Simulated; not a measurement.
# Al2V4O8, PBE +U: a self-consistent calculation at fixed positions

Program: an electronic-structure code (development build), plane waves with its own PAW datasets. The cell matches entry 9012337 of the Crystallography Open Database, at 1.032 times its volume per atom.

## Input

Lengths are in Å, energies in eV and positions fractional. Keys for the starting density, mixing and convergence are left out.

```yaml
crystal:
  lattice:
    - [0.0, 4.13876973, 4.13876973]
    - [4.13876973, 0.0, 4.13876973]
    - [4.13876973, 4.13876973, 0.0]
  atoms:
    - { symbol: Al, position: [0.0, 0.0, 0.0] }
    - { symbol: Al, position: [0.25, 0.25, 0.25] }
    - { symbol: V, position: [0.625, 0.625, 0.625], spin: 1.4 }
    - { symbol: V, position: [0.125, 0.625, 0.625], spin: 1.4 }
    - { symbol: V, position: [0.625, 0.625, 0.125], spin: 1.4 }
    - { symbol: V, position: [0.625, 0.125, 0.625], spin: 1.4 }
    - { symbol: O, position: [0.376, 0.376, 0.376] }
    - { symbol: O, position: [0.378, 0.874, 0.874] }
    - { symbol: O, position: [0.376, 0.376, 0.872] }
    - { symbol: O, position: [0.874, 0.378, 0.874] }
    - { symbol: O, position: [0.872, 0.376, 0.376] }
    - { symbol: O, position: [0.874, 0.874, 0.874] }
    - { symbol: O, position: [0.376, 0.872, 0.376] }
    - { symbol: O, position: [0.874, 0.874, 0.378] }
  symmetry: { detect: false, time_reversal: true }
kpoints:
  mp_grid: { grid: [4, 4, 4], shift: [0.0, 0.0, 0.0] }
magnetization:
  spin_polarized: true
scf:
  occupations: { method: fermi_dirac, width: 0.1149 }
hamiltonian:
  pseudopotentials: { kind: paw }
  xc: pbe
  hubbard:
    projectors: all-electron-ortho-atomic
    sites: [{ species: V, l: d, u_eff: 5.16 }]
basis:
  ecutwfc: 420
```

## Result

- Free energy: -17266.4982 eV per cell, -1233.3213 eV per atom (its zero depends on the PAW datasets)
- Energy extrapolated to zero smearing: -17266.4967 eV per cell
- Valence electrons: 106
- k-points at the start of the run: 36
- Spin: collinear
- Total spin moment of the cell: about 0.0 μB

Electrons near each atom are the smooth valence density's integral over a sphere (radii in Å: Al 1.40, V 1.40, O 0.95). The spheres may overlap, only waves up to 11 Å⁻¹ are summed, and the values aren't ionic charges. The spin moments are the program's own, from other spheres that don't overlap.

| Atom | Electrons | Spin moment, μB |
|---|---|---|
| Al 1 | 3.88 | 0.00 |
| Al 2 | 3.88 | 0.00 |
| V 3 | 12.53 | -1.62 |
| V 4 | 12.53 | 1.62 |
| V 5 | 12.77 | 2.12 |
| V 6 | 12.77 | -2.12 |
| O 7 | 5.84 | -0.01 |
| O 8 | 5.84 | 0.01 |
| O 9 | 5.84 | 0.01 |
| O 10 | 5.84 | -0.01 |
| O 11 | 5.84 | 0.01 |
| O 12 | 5.84 | -0.01 |
| O 13 | 5.84 | -0.01 |
| O 14 | 5.84 | 0.01 |

Long-wave Fourier components of the smooth valence density, as its integral over the cell times exp(-iG·r), in electrons:

| h k l | d, Å | Re | Im |
|---|---|---|---|
| 0 0 1 | 4.779 | -13.7 | 13.7 |
| 0 1 0 | 4.779 | -13.7 | 13.7 |
| 1 0 0 | 4.779 | -13.9 | 13.9 |
| 1 1 1 | 4.779 | -13.9 | -13.9 |
| 0 1 1 | 4.139 | 0.00 | 0.45 |
| 0 1 -1 | 2.927 | 0.44 | 0.00 |
| 1 0 -1 | 2.927 | 0.69 | 0.00 |
| 1 1 2 | 2.927 | 0.77 | 0.00 |
| 1 2 1 | 2.927 | 0.69 | 0.00 |
| 1 -1 0 | 2.927 | 0.77 | 0.00 |
| 2 1 1 | 2.927 | 1.18 | 0.00 |
| 0 1 2 | 2.496 | 10.3 | 10.3 |
| 0 2 1 | 2.496 | 10.3 | 10.3 |
| 1 0 2 | 2.496 | 10.4 | 10.4 |

This state isn't known to be the ground state.
